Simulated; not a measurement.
# Ge6Zn6Sc, PBE: a self-consistent calculation at fixed positions

Program: an electronic-structure code (development build), plane waves with its own PAW datasets. The cell is a known structure type with other elements put in, at an estimated volume. It was generated, and needn't be a real material.

## Input

Lengths are in Å, energies in eV and positions fractional. Keys for the starting density, mixing and convergence are left out.

```yaml
crystal:
  lattice:
    - [5.258963, 0.0, 0.0]
    - [-2.629481, 4.554398, 0.0]
    - [0.0, 0.0, 8.229293]
  atoms:
    - { symbol: Ge, position: [0.0, 0.0, 0.166] }
    - { symbol: Ge, position: [0.0, 0.0, 0.834] }
    - { symbol: Zn, position: [0.5, 0.0, 0.252] }
    - { symbol: Zn, position: [0.5, 0.5, 0.252] }
    - { symbol: Zn, position: [0.0, 0.5, 0.252] }
    - { symbol: Zn, position: [0.0, 0.5, 0.748] }
    - { symbol: Zn, position: [0.5, 0.5, 0.748] }
    - { symbol: Zn, position: [0.5, 0.0, 0.748] }
    - { symbol: Sc, position: [0.0, 0.0, 0.5] }
    - { symbol: Ge, position: [0.3333, 0.6667, 0.0] }
    - { symbol: Ge, position: [0.6666, 0.3333, 0.0] }
    - { symbol: Ge, position: [0.3333, 0.6667, 0.5] }
    - { symbol: Ge, position: [0.6666, 0.3333, 0.5] }
kpoints:
  mp_grid: { grid: [4, 4, 3], shift: [0.0, 0.0, 0.5] }
magnetization:
  spin_polarized: false
scf:
  occupations: { method: fermi_dirac }
  lower_state_search: "off"
hamiltonian:
  pseudopotentials: { kind: paw }
  xc: pbe
basis:
  ecutwfc: 420
```

## Result

- Free energy: -47816.8514 eV per cell, -3678.2193 eV per atom (its zero depends on the PAW datasets)
- Energy extrapolated to zero smearing: -47816.7613 eV per cell
- Valence electrons: 167
- k-points at the start of the run: 14
- Spin: not polarised

Electrons near each atom are the smooth valence density's integral over a sphere (radii in Å: Ge 1.40, Zn 1.40, Sc 1.40). The spheres may overlap, only waves up to 11 Å⁻¹ are summed, and the values aren't ionic charges.

| Atom | Electrons |
|---|---|
| Ge 1 | 12.88 |
| Ge 2 | 12.88 |
| Zn 3 | 11.66 |
| Zn 4 | 11.66 |
| Zn 5 | 11.66 |
| Zn 6 | 11.66 |
| Zn 7 | 11.66 |
| Zn 8 | 11.66 |
| Sc 9 | 9.54 |
| Ge 10 | 13.05 |
| Ge 11 | 13.05 |
| Ge 12 | 13.18 |
| Ge 13 | 13.18 |

Long-wave Fourier components of the smooth valence density, as its integral over the cell times exp(-iG·r), in electrons:

| h k l | d, Å | Re | Im |
|---|---|---|---|
| 0 0 1 | 8.229 | 2.35 | 0.00 |
| 0 1 0 | 4.554 | -11.8 | 0.00 |
| 1 0 0 | 4.554 | -11.8 | -0.01 |
| 1 -1 0 | 4.554 | -11.8 | -0.01 |
| 0 0 2 | 4.115 | -16.5 | 0.00 |
| 0 1 1 | 3.985 | 3.68 | 0.00 |
| 0 1 -1 | 3.985 | 3.68 | 0.00 |
| 1 0 1 | 3.985 | 3.68 | 0.00 |
| 1 0 -1 | 3.985 | 3.68 | 0.00 |
| 1 -1 1 | 3.985 | 3.68 | 0.00 |
| 1 -1 -1 | 3.985 | 3.68 | 0.00 |
| 0 1 2 | 3.053 | -5.77 | 0.00 |
| 0 1 -2 | 3.053 | -5.77 | 0.00 |
| 1 0 2 | 3.053 | -5.77 | -0.01 |

This state isn't known to be the ground state.
